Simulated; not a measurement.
# F6ReK2, PBE: a self-consistent calculation at fixed positions

Program: an electronic-structure code (development build), plane waves with its own PAW datasets. The cell matches entry 2106284 of the Crystallography Open Database, at 0.988 times its volume per atom.

## Input

Lengths are in Å, energies in eV and positions fractional. Keys for the starting density, mixing and convergence are left out.

```yaml
crystal:
  lattice:
    - [2.928134, 5.071673, 0.0]
    - [-2.928134, 5.071673, 0.0]
    - [0.0, 0.0, 4.59317]
  atoms:
    - { symbol: F, position: [0.1617, 0.6766, 0.7724] }
    - { symbol: F, position: [0.1617, 0.1617, 0.7724] }
    - { symbol: F, position: [0.6766, 0.1617, 0.7724] }
    - { symbol: F, position: [0.8383, 0.3234, 0.2276] }
    - { symbol: F, position: [0.3234, 0.8383, 0.2276] }
    - { symbol: F, position: [0.8383, 0.8383, 0.2276] }
    - { symbol: Re, position: [0.0, 0.0, 0.0] }
    - { symbol: K, position: [0.3333, 0.3334, 0.3007] }
    - { symbol: K, position: [0.6667, 0.6666, 0.6993] }
kpoints:
  mp_grid: { grid: [4, 4, 4], shift: [0.0, 0.0, 0.5] }
magnetization:
  spin_polarized: false
scf:
  occupations: { method: fermi_dirac }
  lower_state_search: "off"
hamiltonian:
  pseudopotentials: { kind: paw }
  xc: pbe
basis:
  ecutwfc: 420
```

## Result

- Free energy: -18798.5150 eV per cell, -2088.7239 eV per atom (its zero depends on the PAW datasets)
- Energy extrapolated to zero smearing: -18798.3182 eV per cell
- Valence electrons: 75
- k-points at the start of the run: 20
- Spin: not polarised

Electrons near each atom are the smooth valence density's integral over a sphere (radii in Å: F 0.96, Re 1.40, K 1.40). The spheres may overlap, only waves up to 11 Å⁻¹ are summed, and the values aren't ionic charges.

| Atom | Electrons |
|---|---|
| F 1 | 6.73 |
| F 2 | 6.74 |
| F 3 | 6.74 |
| F 4 | 6.73 |
| F 5 | 6.74 |
| F 6 | 6.74 |
| Re 7 | 14.31 |
| K 8 | 7.82 |
| K 9 | 7.82 |

Long-wave Fourier components of the smooth valence density, as its integral over the cell times exp(-iG·r), in electrons:

| h k l | d, Å | Re | Im |
|---|---|---|---|
| 0 1 0 | 5.072 | 12.5 | 0.00 |
| 1 0 0 | 5.072 | 12.5 | 0.00 |
| 1 1 0 | 5.072 | 12.5 | 0.00 |
| 0 0 1 | 4.593 | 12.2 | 0.00 |
| 0 1 1 | 3.405 | 11.8 | 0.00 |
| 0 1 -1 | 3.405 | 11.7 | 0.00 |
| 1 0 1 | 3.405 | 11.8 | 0.00 |
| 1 0 -1 | 3.405 | 11.7 | 0.00 |
| 1 1 1 | 3.405 | 11.7 | 0.00 |
| 1 1 -1 | 3.405 | 11.8 | 0.00 |
| 1 2 0 | 2.928 | 7.04 | 0.00 |
| 1 -1 0 | 2.928 | 7.04 | 0.00 |
| 2 1 0 | 2.928 | 7.04 | 0.00 |
| 0 2 0 | 2.536 | -12.3 | 0.00 |

This state isn't known to be the ground state.
